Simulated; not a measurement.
# Ba2Ir, a composed functional: a self-consistent calculation at fixed positions

Program: an electronic-structure code (development build), plane waves with its own PAW datasets. The cell is a known structure type with other elements put in, at an estimated volume. It was generated, and needn't be a real material.

## Input

Lengths are in Å, energies in eV and positions fractional. Keys for the starting density, mixing and convergence are left out.

```yaml
crystal:
  lattice:
    - [2.09161081, 3.62276848, 0.0]
    - [-2.09161081, 3.62276848, 0.0]
    - [0.0, -2.41517966, 7.76112568]
  atoms:
    - { symbol: Ba, position: [0.26647, 0.26647, 0.79941] }
    - { symbol: Ba, position: [0.73353, 0.73353, 0.20059] }
    - { symbol: Ir, position: [0.0, 0.0, 0.0] }
kpoints:
  mp_grid: { grid: [5, 5, 3], shift: [0.0, 0.0, 0.5] }
magnetization:
  spin_polarized: false
scf:
  occupations: { method: fermi_dirac }
  lower_state_search: "off"
hamiltonian:
  pseudopotentials: { kind: paw }
  xc: { exchange: { rpbe: 0.63, slater: 0.37 }, correlation: lda }
basis:
  ecutwfc: 420
```

## Result

- Free energy: -23766.0805 eV per cell, -7922.0268 eV per atom (its zero depends on the PAW datasets)
- Energy extrapolated to zero smearing: -23766.0492 eV per cell
- Valence electrons: 37
- k-points at the start of the run: 24
- Spin: not polarised

Electrons near each atom are the smooth valence density's integral over a sphere (radii in Å: Ba 1.40, Ir 1.40). The spheres may overlap, only waves up to 11 Å⁻¹ are summed, and the values aren't ionic charges.

| Atom | Electrons |
|---|---|
| Ba 1 | 7.57 |
| Ba 2 | 7.57 |
| Ir 3 | 16.24 |

Long-wave Fourier components of the smooth valence density, as its integral over the cell times exp(-iG·r), in electrons:

| h k l | d, Å | Re | Im |
|---|---|---|---|
| 0 0 1 | 7.761 | 21.0 | 0.00 |
| 0 0 2 | 3.881 | 4.12 | 0.00 |
| 1 1 -1 | 3.580 | 10.9 | 0.00 |
| 0 1 0 | 3.580 | 10.9 | 0.00 |
| 1 0 0 | 3.580 | 10.9 | 0.00 |
| 1 1 0 | 3.459 | 2.93 | 0.00 |
| 0 1 -1 | 3.459 | 2.93 | 0.00 |
| 1 0 -1 | 3.459 | 2.93 | 0.00 |
| 1 1 -2 | 3.076 | 17.0 | 0.00 |
| 0 1 1 | 3.076 | 17.0 | 0.00 |
| 1 0 1 | 3.076 | 17.0 | 0.00 |
| 1 1 1 | 2.859 | 6.50 | 0.00 |
| 0 1 -2 | 2.859 | 6.50 | 0.00 |
| 1 0 -2 | 2.859 | 6.50 | 0.00 |

This state isn't known to be the ground state.
